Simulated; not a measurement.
# Pb2Li7, a composed functional: a self-consistent calculation at fixed positions

Program: an electronic-structure code (development build), plane waves with its own PAW datasets. The cell matches entry 1523129 of the Crystallography Open Database, at 0.981 times its volume per atom.

## Input

Lengths are in Å, energies in eV and positions fractional. Keys for the starting density, mixing and convergence are left out.

```yaml
crystal:
  lattice:
    - [4.7206977, 0.0, 0.0]
    - [-2.36034885, 4.08824742, 0.0]
    - [0.0, 0.0, 8.53421859]
  atoms:
    - { symbol: Pb, position: [0.3333, 0.6667, 0.25] }
    - { symbol: Pb, position: [0.6667, 0.3333, 0.75] }
    - { symbol: Li, position: [0.3333, 0.6667, 0.917] }
    - { symbol: Li, position: [0.6667, 0.3333, 0.083] }
    - { symbol: Li, position: [0.3333, 0.6667, 0.583] }
    - { symbol: Li, position: [0.6667, 0.3333, 0.417] }
    - { symbol: Li, position: [0.0, 0.0, 0.333] }
    - { symbol: Li, position: [0.0, 0.0, 0.667] }
    - { symbol: Li, position: [0.0, 0.0, 0.0] }
kpoints:
  mp_grid: { grid: [5, 5, 2], shift: [0.0, 0.0, 0.0] }
magnetization:
  spin_polarized: false
scf:
  occupations: { method: fermi_dirac }
  lower_state_search: "off"
hamiltonian:
  pseudopotentials: { kind: paw }
  xc: { exchange: { rpbe: 0.74, slater: 0.26 }, correlation: lda }
basis:
  ecutwfc: 420
```

## Result

- Free energy: -25268.0179 eV per cell, -2807.5575 eV per atom (its zero depends on the PAW datasets)
- Energy extrapolated to zero smearing: -25267.9829 eV per cell
- Valence electrons: 49
- k-points at the start of the run: 18
- Spin: not polarised

Electrons near each atom are the smooth valence density's integral over a sphere (radii in Å: Pb 1.40, Li 1.40). The spheres may overlap, only waves up to 11 Å⁻¹ are summed, and the values aren't ionic charges.

| Atom | Electrons |
|---|---|
| Pb 1 | 12.19 |
| Pb 2 | 12.19 |
| Li 3 | 2.64 |
| Li 4 | 2.64 |
| Li 5 | 2.63 |
| Li 6 | 2.63 |
| Li 7 | 2.69 |
| Li 8 | 2.69 |
| Li 9 | 2.49 |

Long-wave Fourier components of the smooth valence density, as the integral over the cell of the density times exp(-iG·r), in electrons:

| h k l | d, Å | Re | Im |
|---|---|---|---|
| 0 0 2 | 4.267 | -15.9 | 0.00 |
| 1 0 0 | 4.088 | -7.75 | 0.00 |
| 0 1 0 | 4.088 | -7.75 | 0.00 |
| 1 -1 0 | 4.088 | -7.77 | 0.00 |
| 0 1 1 | 3.687 | 12.2 | 0.00 |
| 0 1 -1 | 3.687 | -12.2 | 0.00 |
| 1 0 1 | 3.687 | -12.2 | 0.00 |
| 1 0 -1 | 3.687 | 12.2 | 0.00 |
| 1 -1 1 | 3.687 | 12.2 | 0.00 |
| 1 -1 -1 | 3.687 | -12.2 | 0.00 |
| 0 1 2 | 2.952 | 5.39 | 0.00 |
| 0 1 -2 | 2.952 | 5.40 | 0.00 |
| 1 0 2 | 2.952 | 5.40 | 0.00 |
| 1 0 -2 | 2.952 | 5.39 | 0.00 |

This state isn't known to be the ground state.
